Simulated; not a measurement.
# Sc2, r2SCAN: a self-consistent calculation at fixed positions

Program: an electronic-structure code (development build), plane waves with its own PAW datasets. The cell is a known structure type with other elements put in, at an estimated volume. It was generated, and needn't be a real material.

## Input

Lengths are in Å, energies in eV and positions fractional. Keys for the starting density, mixing and convergence are left out.

```yaml
crystal:
  lattice:
    - [3.213241, 0.0, 0.0]
    - [-1.606621, 2.78275, 0.0]
    - [0.0, 0.0, 5.110255]
  atoms:
    - { symbol: Sc, position: [0.33333, 0.66667, 0.25] }
    - { symbol: Sc, position: [0.66666, 0.33333, 0.75] }
kpoints:
  mp_grid: { grid: [6, 6, 4], shift: [0.0, 0.0, 0.0] }
magnetization:
  spin_polarized: false
scf:
  occupations: { method: fermi_dirac }
  lower_state_search: "off"
hamiltonian:
  pseudopotentials: { kind: paw }
  xc: r2scan
basis:
  ecutwfc: 500
```

## Result

- Free energy: -4281.1351 eV per cell, -2140.5676 eV per atom (its zero depends on the PAW datasets)
- Energy extrapolated to zero smearing: -4281.0832 eV per cell
- Valence electrons: 22
- k-points at the start of the run: 21
- Spin: not polarised

Electrons near each atom are the smooth valence density's integral over a sphere (radii in Å: Sc 1.40). The spheres may overlap, only waves up to 11 Å⁻¹ are summed, and the values aren't ionic charges.

| Atom | Electrons |
|---|---|
| Sc 1 | 9.53 |
| Sc 2 | 9.53 |

Long-wave Fourier components of the smooth valence density, as its integral over the cell times exp(-iG·r), in electrons:

| h k l | d, Å | Re | Im |
|---|---|---|---|
| 1 -1 0 | 2.783 | -5.84 | 0.00 |
| 0 1 0 | 2.783 | -5.84 | 0.00 |
| 1 0 0 | 2.783 | -5.84 | 0.00 |
| 0 0 2 | 2.555 | -10.8 | 0.00 |
| 0 1 1 | 2.444 | 8.93 | 0.00 |
| 0 1 -1 | 2.444 | -8.93 | 0.00 |
| 1 -1 1 | 2.444 | 8.93 | 0.00 |
| 1 -1 -1 | 2.444 | -8.93 | 0.00 |
| 1 0 1 | 2.444 | -8.93 | 0.00 |
| 1 0 -1 | 2.444 | 8.93 | 0.00 |
| 0 1 2 | 1.882 | 3.83 | 0.00 |
| 0 1 -2 | 1.882 | 3.83 | 0.00 |
| 1 -1 2 | 1.882 | 3.83 | 0.00 |
| 1 -1 -2 | 1.882 | 3.83 | 0.00 |

This state isn't known to be the ground state.
